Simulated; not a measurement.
# Au4Ga6, a composed functional: a self-consistent calculation at fixed positions

Program: an electronic-structure code (development build), plane waves with its own PAW datasets. The cell is a known structure type with other elements put in, then strained and with its atoms displaced. It was generated, and needn't be a real material.

## Input

Lengths are in Å, energies in eV and positions fractional. Keys for the starting density, mixing and convergence are left out.

```yaml
crystal:
  lattice:
    - [7.511222, -0.010365, 0.052416]
    - [-0.010365, 7.589561, 0.024642]
    - [0.025411, 0.011946, 3.703722]
  atoms:
    - { symbol: Au, position: [0.641798, 0.19896, 0.024201] }
    - { symbol: Au, position: [0.886781, 0.605219, 0.995006] }
    - { symbol: Au, position: [0.327908, 0.878767, 0.964666] }
    - { symbol: Au, position: [0.165907, 0.341465, 0.000377] }
    - { symbol: Ga, position: [0.990778, 0.989963, 0.041234] }
    - { symbol: Ga, position: [0.524983, 0.507499, 0.958018] }
    - { symbol: Ga, position: [0.148228, 0.664775, 0.480767] }
    - { symbol: Ga, position: [0.287288, 0.144369, 0.486611] }
    - { symbol: Ga, position: [0.825681, 0.365667, 0.468026] }
    - { symbol: Ga, position: [0.662125, 0.835899, 0.466438] }
kpoints:
  mp_grid: { grid: [3, 3, 5], shift: [0.0, 0.5, 0.0] }
magnetization:
  spin_polarized: false
scf:
  occupations: { method: fermi_dirac }
  lower_state_search: "off"
hamiltonian:
  pseudopotentials: { kind: paw }
  xc: { exchange: { rpbe: 0.8, pbe: 0.2 }, correlation: lda }
basis:
  ecutwfc: 420
```

## Result

- Free energy: -75946.7203 eV per cell, -7594.6720 eV per atom (its zero depends on the PAW datasets)
- Energy extrapolated to zero smearing: -75946.6560 eV per cell
- Valence electrons: 154
- k-points at the start of the run: 23
- Spin: not polarised

Electrons near each atom are the smooth valence density's integral over a sphere (radii in Å: Au 1.40, Ga 1.40). The spheres may overlap, only waves up to 11 Å⁻¹ are summed, and the values aren't ionic charges.

| Atom | Electrons |
|---|---|
| Au 1 | 17.91 |
| Au 2 | 17.97 |
| Au 3 | 17.88 |
| Au 4 | 17.92 |
| Ga 5 | 11.78 |
| Ga 6 | 11.86 |
| Ga 7 | 11.84 |
| Ga 8 | 11.98 |
| Ga 9 | 12.03 |
| Ga 10 | 11.68 |

Long-wave Fourier components of the smooth valence density, as its integral over the cell times exp(-iG·r), in electrons:

| h k l | d, Å | Re | Im |
|---|---|---|---|
| 0 1 0 | 7.589 | -5.69 | -4.94 |
| 1 0 0 | 7.511 | 6.55 | -3.35 |
| 1 -1 0 | 5.346 | -13.8 | -16.3 |
| 1 1 0 | 5.331 | -10.0 | -7.91 |
| 0 2 0 | 3.795 | -6.00 | 5.39 |
| 2 0 0 | 3.755 | -18.2 | -8.21 |
| 0 0 1 | 3.703 | 34.2 | -4.77 |
| 1 -2 0 | 3.391 | 1.43 | 6.81 |
| 1 2 0 | 3.383 | 9.97 | -4.42 |
| 2 -1 0 | 3.370 | 5.89 | -8.35 |
| 2 1 0 | 3.362 | -18.1 | 11.6 |
| 1 0 1 | 3.340 | 4.77 | -6.41 |
| 0 1 1 | 3.337 | -7.04 | -10.4 |
| 0 1 -1 | 3.320 | -0.25 | -3.46 |

This state isn't known to be the ground state.
